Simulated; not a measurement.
# F8Na2Hg2, a composed functional: a self-consistent calculation at fixed positions

Program: an electronic-structure code (development build), plane waves with its own PAW datasets. The cell is a known structure type with other elements put in, then strained and with its atoms displaced. It was generated, and needn't be a real material.

## Input

Lengths are in Å, energies in eV and positions fractional. Keys for the starting density, mixing and convergence are left out.

```yaml
crystal:
  lattice:
    - [0.156535, 5.680112, -0.06393]
    - [6.023107, 0.156535, -0.004164]
    - [3.093693, 2.977776, -5.287075]
  atoms:
    - { symbol: F, position: [0.771022, 0.308007, 0.75988] }
    - { symbol: F, position: [0.313973, 0.487648, 0.702952] }
    - { symbol: F, position: [0.46588, 0.94804, 0.728836] }
    - { symbol: F, position: [0.959365, 0.834988, 0.714493] }
    - { symbol: F, position: [0.662237, 0.524219, 0.284013] }
    - { symbol: F, position: [0.205444, 0.669592, 0.256332] }
    - { symbol: F, position: [0.038973, 0.180118, 0.262725] }
    - { symbol: F, position: [0.597016, 0.045409, 0.257362] }
    - { symbol: Na, position: [0.270802, 0.243727, 0.49529] }
    - { symbol: Na, position: [0.750878, 0.753598, 0.528008] }
    - { symbol: Hg, position: [0.548768, 0.012761, 0.966129] }
    - { symbol: Hg, position: [0.024116, 0.501313, 0.975804] }
kpoints:
  mp_grid: { grid: [4, 4, 4], shift: [0.0, 0.0, 0.5] }
magnetization:
  spin_polarized: false
scf:
  occupations: { method: fermi_dirac, width: 0.0178 }
  lower_state_search: "off"
hamiltonian:
  pseudopotentials: { kind: paw }
  xc: { exchange: { pbe: 0.83, rpbe: 0.17 }, correlation: lda }
basis:
  ecutwfc: 420
```

## Result

- Free energy: -37358.6760 eV per cell, -3113.2230 eV per atom (its zero depends on the PAW datasets)
- Energy extrapolated to zero smearing: -37358.6683 eV per cell
- Valence electrons: 114
- k-points at the start of the run: 32
- Spin: not polarised

Electrons near each atom are the smooth valence density's integral over a sphere (radii in Å: F 0.96, Na 1.40, Hg 1.40). The spheres may overlap, only waves up to 11 Å⁻¹ are summed, and the values aren't ionic charges.

| Atom | Electrons |
|---|---|
| F 1 | 6.88 |
| F 2 | 6.74 |
| F 3 | 6.68 |
| F 4 | 6.66 |
| F 5 | 6.62 |
| F 6 | 6.62 |
| F 7 | 6.66 |
| F 8 | 6.63 |
| Na 9 | 8.27 |
| Na 10 | 8.31 |
| Hg 11 | 18.99 |
| Hg 12 | 18.72 |

Long-wave Fourier components of the smooth valence density, as its integral over the cell times exp(-iG·r), in electrons:

| h k l | d, Å | Re | Im |
|---|---|---|---|
| 0 0 1 | 5.252 | 10.7 | 6.60 |
| 0 1 1 | 5.222 | -2.95 | -0.36 |
| 0 1 0 | 5.220 | 0.57 | -1.01 |
| 1 0 1 | 5.039 | 0.51 | 1.44 |
| 1 0 0 | 4.945 | -2.80 | 4.64 |
| 1 1 1 | 4.242 | -23.9 | -1.12 |
| 1 -1 0 | 4.022 | -23.6 | 8.12 |
| 1 1 2 | 3.328 | -39.3 | -0.43 |
| 1 1 0 | 3.273 | -31.7 | 10.8 |
| 1 -1 1 | 3.217 | -38.4 | 0.89 |
| 1 -1 -1 | 3.169 | -42.2 | 9.88 |
| 0 1 2 | 3.027 | 4.96 | -0.91 |
| 0 1 -1 | 3.026 | 3.33 | -4.01 |
| 1 0 2 | 3.010 | -1.17 | -2.37 |

This state isn't known to be the ground state.
